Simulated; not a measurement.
# Ta2As4, PBE: a self-consistent calculation at fixed positions

Program: an electronic-structure code (development build), plane waves with its own PAW datasets. The cell is a known structure type with other elements put in, at an estimated volume. It was generated, and needn't be a real material.

## Input

Lengths are in Å, energies in eV and positions fractional. Keys for the starting density, mixing and convergence are left out.

```yaml
crystal:
  lattice:
    - [0.0, 3.453836, 0.0]
    - [4.763771, -1.726918, 0.0]
    - [-0.867598, 1.726918, -6.908953]
  atoms:
    - { symbol: Ta, position: [0.1574, 0.1183, 0.8035] }
    - { symbol: Ta, position: [0.8426, 0.8817, 0.1965] }
    - { symbol: As, position: [0.4059, 0.7034, 0.8916] }
    - { symbol: As, position: [0.5941, 0.2966, 0.1084] }
    - { symbol: As, position: [0.86, 0.248, 0.528] }
    - { symbol: As, position: [0.14, 0.752, 0.472] }
kpoints:
  mp_grid: { grid: [6, 4, 3], shift: [0.0, 0.0, 0.5] }
magnetization:
  spin_polarized: false
scf:
  occupations: { method: fermi_dirac }
  lower_state_search: "off"
hamiltonian:
  pseudopotentials: { kind: paw }
  xc: pbe
basis:
  ecutwfc: 420
```

## Result

- Free energy: -39291.8209 eV per cell, -6548.6368 eV per atom (its zero depends on the PAW datasets)
- Energy extrapolated to zero smearing: -39291.8095 eV per cell
- Valence electrons: 86
- k-points at the start of the run: 38
- Spin: not polarised

Electrons near each atom are the smooth valence density's integral over a sphere (radii in Å: Ta 1.40, As 1.40). The spheres may overlap, only waves up to 11 Å⁻¹ are summed, and the values aren't ionic charges.

| Atom | Electrons |
|---|---|
| Ta 1 | 11.15 |
| Ta 2 | 11.15 |
| As 3 | 14.18 |
| As 4 | 14.18 |
| As 5 | 14.16 |
| As 6 | 14.16 |

Long-wave Fourier components of the smooth valence density, as its integral over the cell times exp(-iG·r), in electrons:

| h k l | d, Å | Re | Im |
|---|---|---|---|
| 0 0 1 | 6.909 | 1.71 | 0.00 |
| 0 1 0 | 4.727 | 7.24 | 0.00 |
| 0 1 -1 | 4.149 | -2.42 | 0.00 |
| 0 1 1 | 3.693 | -0.82 | 0.00 |
| 0 0 2 | 3.454 | 13.2 | 0.00 |
| 1 0 0 | 3.189 | 3.61 | 0.00 |
| 1 -1 1 | 3.189 | 3.61 | 0.00 |
| 1 0 1 | 3.129 | -8.48 | 0.00 |
| 1 -1 0 | 3.129 | -8.48 | 0.00 |
| 0 1 -2 | 2.971 | 11.9 | 0.00 |
| 1 0 -1 | 2.707 | -34.8 | 0.00 |
| 1 -1 2 | 2.707 | -34.8 | 0.00 |
| 0 1 2 | 2.637 | -26.0 | 0.00 |
| 1 0 2 | 2.600 | 23.3 | 0.00 |

This state isn't known to be the ground state.
